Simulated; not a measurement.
# TlCl, r2SCAN: a self-consistent calculation at fixed positions

Program: an electronic-structure code (development build), plane waves with its own PAW datasets. The cell matches entry 1011364 of the Crystallography Open Database, at 1.026 times its volume per atom.

## Input

Lengths are in Å, energies in eV and positions fractional. Keys for the starting density, mixing and convergence are left out.

```yaml
crystal:
  lattice:
    - [3.8627704, 0.0, 0.0]
    - [0.0, 3.8627704, 0.0]
    - [0.0, 0.0, 3.8627704]
  atoms:
    - { symbol: Tl, position: [0.0, 0.0, 0.0] }
    - { symbol: Cl, position: [0.5, 0.5, 0.5] }
kpoints:
  mp_grid: { grid: [5, 5, 5], shift: [0.0, 0.0, 0.0] }
magnetization:
  spin_polarized: false
scf:
  occupations: { method: fermi_dirac }
  lower_state_search: "off"
hamiltonian:
  pseudopotentials: { kind: paw }
  xc: r2scan
basis:
  ecutwfc: 500
```

## Result

- Free energy: -12544.4538 eV per cell, -6272.2269 eV per atom (its zero depends on the PAW datasets)
- Energy extrapolated to zero smearing: -12544.4538 eV per cell
- Valence electrons: 20
- k-points at the start of the run: 10
- Spin: not polarised

Electrons near each atom are the smooth valence density's integral over a sphere (radii in Å: Tl 1.40, Cl 1.28). The spheres may overlap, only waves up to 11 Å⁻¹ are summed, and the values aren't ionic charges.

| Atom | Electrons |
|---|---|
| Tl 1 | 11.11 |
| Cl 2 | 6.17 |

Long-wave Fourier components of the smooth valence density, as its integral over the cell times exp(-iG·r), in electrons:

| h k l | d, Å | Re | Im |
|---|---|---|---|
| 0 0 1 | 3.863 | 3.87 | 0.00 |
| 0 1 0 | 3.863 | 3.87 | 0.00 |
| 1 0 0 | 3.863 | 3.87 | 0.00 |
| 0 1 1 | 2.731 | 9.28 | 0.00 |
| 0 1 -1 | 2.731 | 9.28 | 0.00 |
| 1 0 1 | 2.731 | 9.28 | 0.00 |
| 1 0 -1 | 2.731 | 9.28 | 0.00 |
| 1 1 0 | 2.731 | 9.28 | 0.00 |
| 1 -1 0 | 2.731 | 9.28 | 0.00 |
| 1 1 1 | 2.230 | 2.83 | 0.00 |
| 1 1 -1 | 2.230 | 2.83 | 0.00 |
| 1 -1 1 | 2.230 | 2.83 | 0.00 |
| 1 -1 -1 | 2.230 | 2.83 | 0.00 |
| 0 0 2 | 1.931 | 4.78 | 0.00 |

This state isn't known to be the ground state.
